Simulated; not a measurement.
# Lu2Si2O7, PBE: a self-consistent calculation at fixed positions

Program: an electronic-structure code (development build), plane waves with its own PAW datasets. The cell is a slab in vacuum. It was generated, and needn't be a real material.

## Input

Lengths are in Å, energies in eV and positions fractional. Keys for the starting density, mixing and convergence are left out.

```yaml
crystal:
  lattice:
    - [5.902642, 0.0, 0.0]
    - [-1.439378, 5.539521, 0.0]
    - [0.0, 0.0, 20.60893603]
  atoms:
    - { symbol: Lu, position: [0.287593, 0.696008, 0.41244245] }
    - { symbol: Lu, position: [0.7189, 0.329634, 0.41565411] }
    - { symbol: Si, position: [0.322999, 0.350176, 0.53989218] }
    - { symbol: Si, position: [0.844399, 0.843757, 0.49837069] }
    - { symbol: O, position: [0.08677, 0.116319, 0.53051737] }
    - { symbol: O, position: [0.454226, 0.46402, 0.48181429] }
    - { symbol: O, position: [0.752816, 0.740939, 0.56907662] }
    - { symbol: O, position: [0.526656, 0.252501, 0.58755755] }
    - { symbol: O, position: [0.981765, 0.65528, 0.46134877] }
    - { symbol: O, position: [0.66177, 0.996575, 0.45205557] }
    - { symbol: O, position: [0.244882, 0.543958, 0.58401025] }
kpoints:
  mp_grid: { grid: [3, 3, 1], shift: [0.0, 0.0, 0.0] }
magnetization:
  spin_polarized: false
scf:
  occupations: { method: fermi_dirac }
hamiltonian:
  pseudopotentials: { kind: paw }
  xc: pbe
efield:
  axis: 3
  dipole_correction: true
basis:
  ecutwfc: 420
```

## Result

- Free energy: -34706.6939 eV per cell, -3155.1540 eV per atom (its zero depends on the PAW datasets)
- Energy extrapolated to zero smearing: -34706.5060 eV per cell
- Valence electrons: 100
- k-points at the start of the run: 5
- Spin: not polarised

Electrons near each atom are the smooth valence density's integral over a sphere (radii in Å: Lu 1.40, Si 1.40, O 0.95). The spheres may overlap, only waves up to 11 Å⁻¹ are summed, and the values aren't ionic charges.

| Atom | Electrons |
|---|---|
| Lu 1 | 22.82 |
| Lu 2 | 22.92 |
| Si 3 | 7.46 |
| Si 4 | 5.44 |
| O 5 | 5.70 |
| O 6 | 5.92 |
| O 7 | 5.57 |
| O 8 | 5.40 |
| O 9 | 5.83 |
| O 10 | 5.74 |
| O 11 | 5.56 |

Long-wave Fourier components of the smooth valence density, as its integral over the cell times exp(-iG·r), in electrons:

| h k l | d, Å | Re | Im |
|---|---|---|---|
| 0 0 1 | 20.609 | -88.9 | -18.3 |
| 0 0 2 | 10.305 | 59.4 | 30.5 |
| 0 0 3 | 6.870 | -21.7 | -33.2 |
| 1 0 0 | 5.713 | -12.2 | 1.80 |
| 0 1 0 | 5.540 | -22.4 | 2.67 |
| 1 0 1 | 5.505 | 12.2 | 0.78 |
| 1 0 -1 | 5.505 | 7.95 | -4.82 |
| 0 1 1 | 5.350 | 22.0 | 3.95 |
| 0 1 -1 | 5.350 | 16.2 | -8.69 |
| 0 0 4 | 5.152 | -13.1 | 27.1 |
| 1 0 2 | 4.996 | -8.57 | -2.53 |
| 1 0 -2 | 4.996 | -0.43 | 7.38 |
| 0 1 2 | 4.879 | -15.3 | -9.10 |
| 0 1 -2 | 4.879 | -5.50 | 12.2 |

This state isn't known to be the ground state.
